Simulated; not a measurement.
# NbH, a composed functional: a self-consistent calculation at fixed positions

Program: an electronic-structure code (development build), plane waves with its own PAW datasets. The cell is a known structure type with other elements put in, at an estimated volume. It was generated, and needn't be a real material.

## Input

Lengths are in Å, energies in eV and positions fractional. Keys for the starting density, mixing and convergence are left out.

```yaml
crystal:
  lattice:
    - [0.0, 2.33230194, 2.33230194]
    - [2.33230194, 0.0, 2.33230194]
    - [2.33230194, 2.33230194, 0.0]
  atoms:
    - { symbol: Nb, position: [0.0, 0.0, 0.0] }
    - { symbol: H, position: [0.25, 0.25, 0.25] }
kpoints:
  mp_grid: { grid: [7, 7, 7], shift: [0.0, 0.0, 0.0] }
magnetization:
  spin_polarized: false
scf:
  occupations: { method: fermi_dirac }
  lower_state_search: "off"
hamiltonian:
  pseudopotentials: { kind: paw }
  xc: { exchange: { slater: 0.71, rpw86: 0.29 }, correlation: lyp }
basis:
  ecutwfc: 420
```

## Result

- Free energy: -4466.8880 eV per cell, -2233.4440 eV per atom (its zero depends on the PAW datasets)
- Energy extrapolated to zero smearing: -4466.8592 eV per cell
- Valence electrons: 14
- k-points at the start of the run: 20
- Spin: not polarised

Electrons near each atom are the smooth valence density's integral over a sphere (radii in Å: Nb 1.40, H 0.66). The spheres may overlap, only waves up to 11 Å⁻¹ are summed, and the values aren't ionic charges.

| Atom | Electrons |
|---|---|
| Nb 1 | 11.13 |
| H 2 | 0.72 |

Long-wave Fourier components of the smooth valence density, as its integral over the cell times exp(-iG·r), in electrons:

| h k l | d, Å | Re | Im |
|---|---|---|---|
| 0 0 1 | 2.693 | 5.86 | -0.56 |
| 0 1 0 | 2.693 | 5.86 | -0.56 |
| 1 0 0 | 2.693 | 5.86 | -0.56 |
| 1 1 1 | 2.693 | 5.86 | 0.56 |
| 0 1 1 | 2.332 | 4.25 | 0.00 |
| 1 0 1 | 2.332 | 4.25 | 0.00 |
| 1 1 0 | 2.332 | 4.25 | 0.00 |
| 0 1 -1 | 1.649 | 2.77 | 0.00 |
| 1 0 -1 | 1.649 | 2.77 | 0.00 |
| 1 1 2 | 1.649 | 2.77 | 0.00 |
| 1 2 1 | 1.649 | 2.77 | 0.00 |
| 1 -1 0 | 1.649 | 2.77 | 0.00 |
| 2 1 1 | 1.649 | 2.77 | 0.00 |
| 1 1 -1 | 1.406 | 1.42 | -0.21 |

This state isn't known to be the ground state.
